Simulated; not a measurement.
# C3N2SnOH10, revPBE: a self-consistent calculation at fixed positions

Program: an electronic-structure code (development build), plane waves with its own PAW datasets. The system is an isolated atom, molecule or cluster in a periodic box.

## Input

Lengths are in Å, energies in eV and positions fractional. Keys for the starting density, mixing and convergence are left out.

```yaml
crystal:
  lattice:
    - [12.592682, 0.0, 0.0]
    - [0.0, 13.85443, 0.0]
    - [0.0, 0.0, 12.338128]
  atoms:
    - { symbol: C, position: [0.53832152, 0.681169744, 0.445092495] }
    - { symbol: C, position: [0.513662662, 0.587628784, 0.382590923] }
    - { symbol: "N", position: [0.440794312, 0.526321504, 0.443547922] }
    - { symbol: Sn, position: [0.484508362, 0.449382731, 0.557263243] }
    - { symbol: "N", position: [0.37688558, 0.364044582, 0.639493024] }
    - { symbol: O, position: [0.300983608, 0.337933927, 0.565295526] }
    - { symbol: C, position: [0.651752538, 0.447294673, 0.597304937] }
    - { symbol: H, position: [0.585913479, 0.726427518, 0.395990506] }
    - { symbol: H, position: [0.572028325, 0.667053354, 0.520945619] }
    - { symbol: H, position: [0.463551638, 0.720117855, 0.456487314] }
    - { symbol: H, position: [0.477559612, 0.608141662, 0.307193348] }
    - { symbol: H, position: [0.586314413, 0.555653605, 0.365474062] }
    - { symbol: H, position: [0.340831851, 0.410195017, 0.692806652] }
    - { symbol: H, position: [0.321208144, 0.273572482, 0.54480147] }
    - { symbol: H, position: [0.667476563, 0.502677291, 0.65605346] }
    - { symbol: H, position: [0.699016392, 0.456180831, 0.526873851] }
    - { symbol: H, position: [0.670605057, 0.375491325, 0.634685229] }
kpoints:
  mp_grid: { grid: [1, 1, 1], shift: [0.0, 0.0, 0.0] }
magnetization:
  spin_polarized: false
scf:
  occupations: { method: fixed }
  lower_state_search: "off"
hamiltonian:
  pseudopotentials: { kind: paw }
  xc: revpbe
basis:
  ecutwfc: 420
```

## Result

- Free energy: -8281.1208 eV per cell, -487.1248 eV per atom (its zero depends on the PAW datasets)
- Valence electrons: 52
- k-points at the start of the run: 1
- Spin: not polarised

Electrons near each atom are the smooth valence density's integral over a sphere (radii in Å: C 1.06, N 1.02, Sn 1.40, O 0.95, H 0.66). The spheres may overlap, only waves up to 11 Å⁻¹ are summed, and the values aren't ionic charges.

| Atom | Electrons |
|---|---|
| C 1 | 4.70 |
| C 2 | 4.79 |
| N 3 | 5.07 |
| Sn 4 | 12.79 |
| N 5 | 5.40 |
| O 6 | 6.01 |
| C 7 | 4.42 |
| H 8 | 0.92 |
| H 9 | 0.94 |
| H 10 | 0.88 |
| H 11 | 0.91 |
| H 12 | 0.97 |
| H 13 | 0.96 |
| H 14 | 1.08 |
| H 15 | 0.89 |
| H 16 | 0.91 |
| H 17 | 0.84 |

Long-wave Fourier components of the smooth valence density, as its integral over the cell times exp(-iG·r), in electrons:

| h k l | d, Å | Re | Im |
|---|---|---|---|
| 0 1 0 | 13.854 | -38.8 | -6.46 |
| 1 0 0 | 12.593 | -39.8 | -5.80 |
| 0 0 1 | 12.338 | -42.5 | 7.79 |
| 1 1 0 | 9.319 | 22.1 | 3.04 |
| 1 -1 0 | 9.319 | 39.0 | 2.01 |
| 0 1 1 | 9.214 | 44.1 | -1.35 |
| 0 1 -1 | 9.214 | 19.2 | 11.2 |
| 1 0 1 | 8.813 | 35.9 | 1.85 |
| 1 0 -1 | 8.813 | 29.5 | 7.78 |
| 1 1 1 | 7.436 | -28.1 | -2.31 |
| 1 1 -1 | 7.436 | -8.61 | -2.27 |
| 1 -1 1 | 7.436 | -23.9 | 3.84 |
| 1 -1 -1 | 7.436 | -40.1 | -7.93 |
| 0 2 0 | 6.927 | 13.3 | 11.3 |

This state isn't known to be the ground state.
